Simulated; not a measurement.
# Cu2O4Ag2, PBE +U: a self-consistent calculation at fixed positions

Program: an electronic-structure code (development build), plane waves with its own PAW datasets. The cell is strained, with displaced atoms. It was generated, and needn't be a real material.

## Input

Lengths are in Å, energies in eV and positions fractional. Keys for the starting density, mixing and convergence are left out.

```yaml
crystal:
  lattice:
    - [1.534809, 2.594999, 0.083117]
    - [-1.486475, 2.567093, 0.132898]
    - [-0.203042, 0.508674, 12.480761]
  atoms:
    - { symbol: Cu, position: [0.86543, 0.05794, 0.994865], spin: 1.0 }
    - { symbol: Cu, position: [0.037248, 0.046338, 0.505214], spin: 1.0 }
    - { symbol: O, position: [0.263541, 0.29407, 0.100014] }
    - { symbol: O, position: [0.567191, 0.749835, 0.584132] }
    - { symbol: O, position: [0.312763, 0.310335, 0.410125] }
    - { symbol: O, position: [0.647215, 0.758572, 0.906427] }
    - { symbol: Ag, position: [0.416902, 0.38134, 0.243622] }
    - { symbol: Ag, position: [0.713365, 0.697344, 0.752885] }
kpoints:
  mp_grid: { grid: [7, 7, 2], shift: [0.5, 0.5, 0.5] }
magnetization:
  spin_polarized: true
scf:
  occupations: { method: fermi_dirac, width: 0.0122 }
hamiltonian:
  pseudopotentials: { kind: paw }
  xc: pbe
  hubbard:
    projectors: all-electron-ortho-atomic
    sites: [{ species: Cu, l: d, u_eff: 6.76 }]
basis:
  ecutwfc: 420
```

## Result

- Free energy: -30688.2233 eV per cell, -3836.0279 eV per atom (its zero depends on the PAW datasets)
- Energy extrapolated to zero smearing: -30688.2224 eV per cell
- Valence electrons: 100
- k-points at the start of the run: 49
- Spin: collinear
- Total spin moment of the cell: about 3.3 μB

Electrons near each atom are the smooth valence density's integral over a sphere (radii in Å: Cu 1.40, O 0.95, Ag 1.40). The spheres may overlap, only waves up to 11 Å⁻¹ are summed, and the values aren't ionic charges. The spin moments are the program's own, from other spheres that don't overlap.

| Atom | Electrons | Spin moment, μB |
|---|---|---|
| Cu 1 | 18.90 | 0.65 |
| Cu 2 | 19.64 | 0.66 |
| O 3 | 5.56 | 0.44 |
| O 4 | 5.66 | 0.32 |
| O 5 | 5.58 | 0.43 |
| O 6 | 5.66 | 0.34 |
| Ag 7 | 18.19 | 0.09 |
| Ag 8 | 18.19 | 0.03 |

Long-wave Fourier components of the smooth valence density, as the integral over the cell of the density times exp(-iG·r), in electrons:

| h k l | d, Å | Re | Im |
|---|---|---|---|
| 0 0 1 | 12.443 | 0.68 | 0.84 |
| 0 0 2 | 6.222 | 10.2 | -0.73 |
| 0 0 3 | 4.148 | -4.47 | 3.27 |
| 0 0 4 | 3.111 | 42.6 | 1.29 |
| 1 0 0 | 2.628 | 1.83 | 9.51 |
| 0 1 0 | 2.582 | 11.3 | -5.17 |
| 1 0 1 | 2.578 | -25.8 | 19.9 |
| 1 1 0 | 2.574 | 6.03 | 2.53 |
| 1 0 -1 | 2.565 | 20.8 | 8.57 |
| 0 1 1 | 2.564 | -26.1 | 5.72 |
| 1 1 1 | 2.563 | 20.1 | 2.46 |
| 0 1 -1 | 2.493 | 25.1 | -7.80 |
| 0 0 5 | 2.489 | 2.58 | 5.87 |
| 1 1 -1 | 2.480 | -22.7 | 23.5 |

This state isn't known to be the ground state.
